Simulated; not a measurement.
# Ir2Br2N2H6, r2SCAN with spin-orbit coupling: a self-consistent calculation at fixed positions

Program: an electronic-structure code (development build), plane waves with its own PAW datasets. The cell is a known structure type with other elements put in, at an estimated volume. It was generated, and needn't be a real material.

## Input

Lengths are in Å, energies in eV and positions fractional. Keys for the starting density, mixing and convergence are left out.

```yaml
crystal:
  lattice:
    - [4.059012, 0.0, 0.0]
    - [0.0, 5.685191, 0.0]
    - [-0.859758, 0.0, 6.484167]
  atoms:
    - { symbol: Ir, position: [0.66743, 0.25, 0.03322] }
    - { symbol: Ir, position: [0.33257, 0.75, 0.96678] }
    - { symbol: Br, position: [0.0431, 0.25, 0.76817] }
    - { symbol: Br, position: [0.9569, 0.75, 0.23183] }
    - { symbol: "N", position: [0.4612, 0.25, 0.315] }
    - { symbol: "N", position: [0.5388, 0.75, 0.685] }
    - { symbol: H, position: [0.633923, 0.25, 0.436314] }
    - { symbol: H, position: [0.366077, 0.75, 0.563686] }
    - { symbol: H, position: [0.335108, 0.398626, 0.313801] }
    - { symbol: H, position: [0.664892, 0.898626, 0.686199] }
    - { symbol: H, position: [0.664892, 0.601374, 0.686199] }
    - { symbol: H, position: [0.335108, 0.101374, 0.313801] }
kpoints:
  mp_grid: { grid: [5, 3, 3], shift: [0.0, 0.5, 0.0] }
magnetization:
  noncollinear: true
  spin_orbit: true
scf:
  occupations: { method: fermi_dirac, width: 0.0546 }
hamiltonian:
  pseudopotentials: { kind: paw_fr }
  xc: r2scan
basis:
  ecutwfc: 500
```

## Result

- Free energy: -30290.4414 eV per cell, -2524.2034 eV per atom (its zero depends on the PAW datasets)
- Energy extrapolated to zero smearing: -30290.4064 eV per cell
- Valence electrons: 64
- k-points at the start of the run: 16
- Spin: spinor wavefunctions, with every site's spin moment under 0.01 μB

Electrons near each atom are the smooth valence density's integral over a sphere (radii in Å: Ir 1.40, Br 1.40, N 1.02, H 0.66). The spheres may overlap, only waves up to 11 Å⁻¹ are summed, and the values aren't ionic charges.

| Atom | Electrons |
|---|---|
| Ir 1 | 15.72 |
| Ir 2 | 15.72 |
| Br 3 | 6.17 |
| Br 4 | 6.17 |
| N 5 | 5.62 |
| N 6 | 5.62 |
| H 7 | 1.02 |
| H 8 | 1.02 |
| H 9 | 1.01 |
| H 10 | 1.01 |
| H 11 | 1.01 |
| H 12 | 1.01 |

Long-wave Fourier components of the smooth valence density, as its integral over the cell times exp(-iG·r), in electrons:

| h k l | d, Å | Re | Im |
|---|---|---|---|
| 0 0 1 | 6.484 | 24.2 | 0.00 |
| 0 1 1 | 4.275 | -6.16 | 0.00 |
| 0 1 -1 | 4.275 | 6.16 | 0.00 |
| 1 0 0 | 4.024 | -14.4 | 0.00 |
| 1 0 -1 | 3.640 | -9.21 | 0.00 |
| 1 1 0 | 3.284 | 14.8 | 0.00 |
| 1 -1 0 | 3.284 | -14.8 | 0.00 |
| 0 0 2 | 3.242 | 7.41 | 0.00 |
| 1 0 1 | 3.234 | -3.38 | 0.00 |
| 1 1 -1 | 3.066 | 2.55 | 0.00 |
| 1 -1 -1 | 3.066 | -2.55 | 0.00 |
| 0 2 0 | 2.843 | -31.0 | 0.00 |
| 0 1 2 | 2.816 | 0.04 | 0.00 |
| 0 1 -2 | 2.816 | -0.04 | 0.00 |

A later search on this cell and these settings reached a state 21 meV per atom lower, so the state above isn't the ground state.
